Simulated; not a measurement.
# SeNa2, r2SCAN: a self-consistent calculation at fixed positions

Program: an electronic-structure code (development build), plane waves with its own PAW datasets. The cell is a known structure type with other elements put in, then strained and with its atoms displaced. It was generated, and needn't be a real material.

## Input

Lengths are in Å, energies in eV and positions fractional. Keys for the starting density, mixing and convergence are left out.

```yaml
crystal:
  lattice:
    - [0.001819, 3.275219, 3.21196]
    - [3.392907, -0.061689, 3.275467]
    - [3.418912, 3.364732, -0.087694]
  atoms:
    - { symbol: Se, position: [0.98146, 0.990136, 0.017651] }
    - { symbol: Na, position: [0.263513, 0.249472, 0.239773] }
    - { symbol: Na, position: [0.748437, 0.761955, 0.73414] }
kpoints:
  mp_grid: { grid: [5, 5, 5], shift: [0.0, 0.0, 0.0] }
magnetization:
  spin_polarized: false
scf:
  occupations: { method: gaussian, width: 0.1708 }
  lower_state_search: "off"
hamiltonian:
  pseudopotentials: { kind: paw }
  xc: r2scan
basis:
  ecutwfc: 500
```

## Result

- Free energy: -8459.0863 eV per cell, -2819.6954 eV per atom (its zero depends on the PAW datasets)
- Energy extrapolated to zero smearing: -8459.0863 eV per cell
- Valence electrons: 34
- k-points at the start of the run: 63
- Spin: not polarised

Electrons near each atom are the smooth valence density's integral over a sphere (radii in Å: Se 1.40, Na 1.40). The spheres may overlap, only waves up to 11 Å⁻¹ are summed, and the values aren't ionic charges.

| Atom | Electrons |
|---|---|
| Se 1 | 15.12 |
| Na 2 | 8.31 |
| Na 3 | 8.29 |

Long-wave Fourier components of the smooth valence density, as the integral over the cell of the density times exp(-iG·r), in electrons:

| h k l | d, Å | Re | Im |
|---|---|---|---|
| 0 0 1 | 3.943 | 12.5 | -1.45 |
| 0 1 0 | 3.904 | 13.3 | 0.78 |
| 1 1 1 | 3.805 | 13.0 | 0.86 |
| 1 0 0 | 3.803 | 11.8 | 1.50 |
| 0 1 1 | 3.405 | -2.08 | -1.22 |
| 1 0 1 | 3.348 | -2.09 | -0.55 |
| 1 1 0 | 3.285 | -2.33 | 3.07 |
| 0 1 -1 | 2.400 | 20.9 | 0.16 |
| 1 1 2 | 2.397 | 21.1 | 0.69 |
| 1 -1 0 | 2.378 | 21.0 | 0.48 |
| 1 0 -1 | 2.372 | 20.7 | 0.62 |
| 1 2 1 | 2.356 | 20.8 | 0.84 |
| 2 1 1 | 2.293 | 20.3 | 1.27 |
| 0 1 2 | 2.061 | 7.76 | -1.27 |

This state isn't known to be the ground state.
